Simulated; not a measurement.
# AuLi3, PBE: a self-consistent calculation at fixed positions

Program: an electronic-structure code (development build), plane waves with its own PAW datasets. The cell is a known structure type with other elements put in, at an estimated volume. It was generated, and needn't be a real material.

## Input

Lengths are in Å, energies in eV and positions fractional. Keys for the starting density, mixing and convergence are left out.

```yaml
crystal:
  lattice:
    - [3.691813, 0.0, 0.0]
    - [0.0, 3.691813, 0.0]
    - [0.0, 0.0, 3.691813]
  atoms:
    - { symbol: Au, position: [0.0, 0.0, 0.0] }
    - { symbol: Li, position: [0.0, 0.5, 0.5] }
    - { symbol: Li, position: [0.5, 0.0, 0.5] }
    - { symbol: Li, position: [0.5, 0.5, 0.0] }
kpoints:
  mp_grid: { grid: [5, 5, 5], shift: [0.0, 0.0, 0.0] }
magnetization:
  spin_polarized: false
scf:
  occupations: { method: fermi_dirac }
  lower_state_search: "off"
hamiltonian:
  pseudopotentials: { kind: paw }
  xc: pbe
basis:
  ecutwfc: 420
```

## Result

- Free energy: -13764.4608 eV per cell, -3441.1152 eV per atom (its zero depends on the PAW datasets)
- Energy extrapolated to zero smearing: -13764.4257 eV per cell
- Valence electrons: 28
- k-points at the start of the run: 10
- Spin: not polarised

Electrons near each atom are the smooth valence density's integral over a sphere (radii in Å: Au 1.40, Li 1.40). The spheres may overlap, only waves up to 11 Å⁻¹ are summed, and the values aren't ionic charges.

| Atom | Electrons |
|---|---|
| Au 1 | 17.96 |
| Li 2 | 3.12 |
| Li 3 | 3.12 |
| Li 4 | 3.12 |

Long-wave Fourier components of the smooth valence density, as its integral over the cell times exp(-iG·r), in electrons:

| h k l | d, Å | Re | Im |
|---|---|---|---|
| 0 0 1 | 3.692 | 11.6 | 0.00 |
| 0 1 0 | 3.692 | 11.6 | 0.00 |
| 1 0 0 | 3.692 | 11.6 | 0.00 |
| 0 1 1 | 2.611 | 8.39 | 0.00 |
| 0 1 -1 | 2.611 | 8.39 | 0.00 |
| 1 0 1 | 2.611 | 8.39 | 0.00 |
| 1 0 -1 | 2.611 | 8.39 | 0.00 |
| 1 1 0 | 2.611 | 8.39 | 0.00 |
| 1 -1 0 | 2.611 | 8.39 | 0.00 |
| 1 1 1 | 2.131 | 12.4 | 0.00 |
| 1 1 -1 | 2.131 | 12.4 | 0.00 |
| 1 -1 1 | 2.131 | 12.4 | 0.00 |
| 1 -1 -1 | 2.131 | 12.4 | 0.00 |
| 0 0 2 | 1.846 | 10.3 | 0.00 |

This state isn't known to be the ground state.
